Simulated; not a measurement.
# WPt7, BLYP: a self-consistent calculation at fixed positions

Program: an electronic-structure code (development build), plane waves with its own PAW datasets. The cell is a known structure type with other elements put in, at an estimated volume. It was generated, and needn't be a real material.

## Input

Lengths are in Å, energies in eV and positions fractional. Keys for the starting density, mixing and convergence are left out.

```yaml
crystal:
  lattice:
    - [0.0, 3.87159534, 3.87159534]
    - [3.87159534, 0.0, 3.87159534]
    - [3.87159534, 3.87159534, 0.0]
  atoms:
    - { symbol: W, position: [0.5, 0.5, 0.5] }
    - { symbol: Pt, position: [0.0, 0.0, 0.0] }
    - { symbol: Pt, position: [0.5, 0.0, 0.0] }
    - { symbol: Pt, position: [0.5, 0.0, 0.5] }
    - { symbol: Pt, position: [0.0, 0.5, 0.5] }
    - { symbol: Pt, position: [0.0, 0.5, 0.0] }
    - { symbol: Pt, position: [0.5, 0.5, 0.0] }
    - { symbol: Pt, position: [0.0, 0.0, 0.5] }
kpoints:
  mp_grid: { grid: [4, 4, 4], shift: [0.0, 0.0, 0.0] }
magnetization:
  spin_polarized: false
scf:
  occupations: { method: fermi_dirac }
  lower_state_search: "off"
hamiltonian:
  pseudopotentials: { kind: paw }
  xc: blyp
basis:
  ecutwfc: 420
```

## Result

- Free energy: -98251.3491 eV per cell, -12281.4186 eV per atom (its zero depends on the PAW datasets)
- Energy extrapolated to zero smearing: -98251.2165 eV per cell
- Valence electrons: 140
- k-points at the start of the run: 8
- Spin: not polarised

Electrons near each atom are the smooth valence density's integral over a sphere (radii in Å: W 1.40, Pt 1.40). The spheres may overlap, only waves up to 11 Å⁻¹ are summed, and the values aren't ionic charges.

| Atom | Electrons |
|---|---|
| W 1 | 12.54 |
| Pt 2 | 17.25 |
| Pt 3 | 17.30 |
| Pt 4 | 17.30 |
| Pt 5 | 17.30 |
| Pt 6 | 17.30 |
| Pt 7 | 17.30 |
| Pt 8 | 17.30 |

Long-wave Fourier components of the smooth valence density, as its integral over the cell times exp(-iG·r), in electrons:

| h k l | d, Å | Re | Im |
|---|---|---|---|
| 0 1 0 | 4.471 | 4.01 | 0.00 |
| 1 0 0 | 4.471 | 4.01 | 0.00 |
| 1 1 1 | 4.471 | 4.01 | 0.00 |
| 0 0 1 | 4.471 | 4.01 | 0.00 |
| 1 1 0 | 3.872 | -3.87 | 0.00 |
| 0 1 1 | 3.872 | -3.87 | 0.00 |
| 1 0 1 | 3.872 | -3.87 | 0.00 |
| 1 -1 0 | 2.738 | -3.38 | 0.00 |
| 1 2 1 | 2.738 | -3.38 | 0.00 |
| 2 1 1 | 2.738 | -3.38 | 0.00 |
| 0 1 -1 | 2.738 | -3.38 | 0.00 |
| 1 0 -1 | 2.738 | -3.38 | 0.00 |
| 1 1 2 | 2.738 | -3.38 | 0.00 |
| 0 2 1 | 2.335 | 3.00 | 0.00 |

This state isn't known to be the ground state.
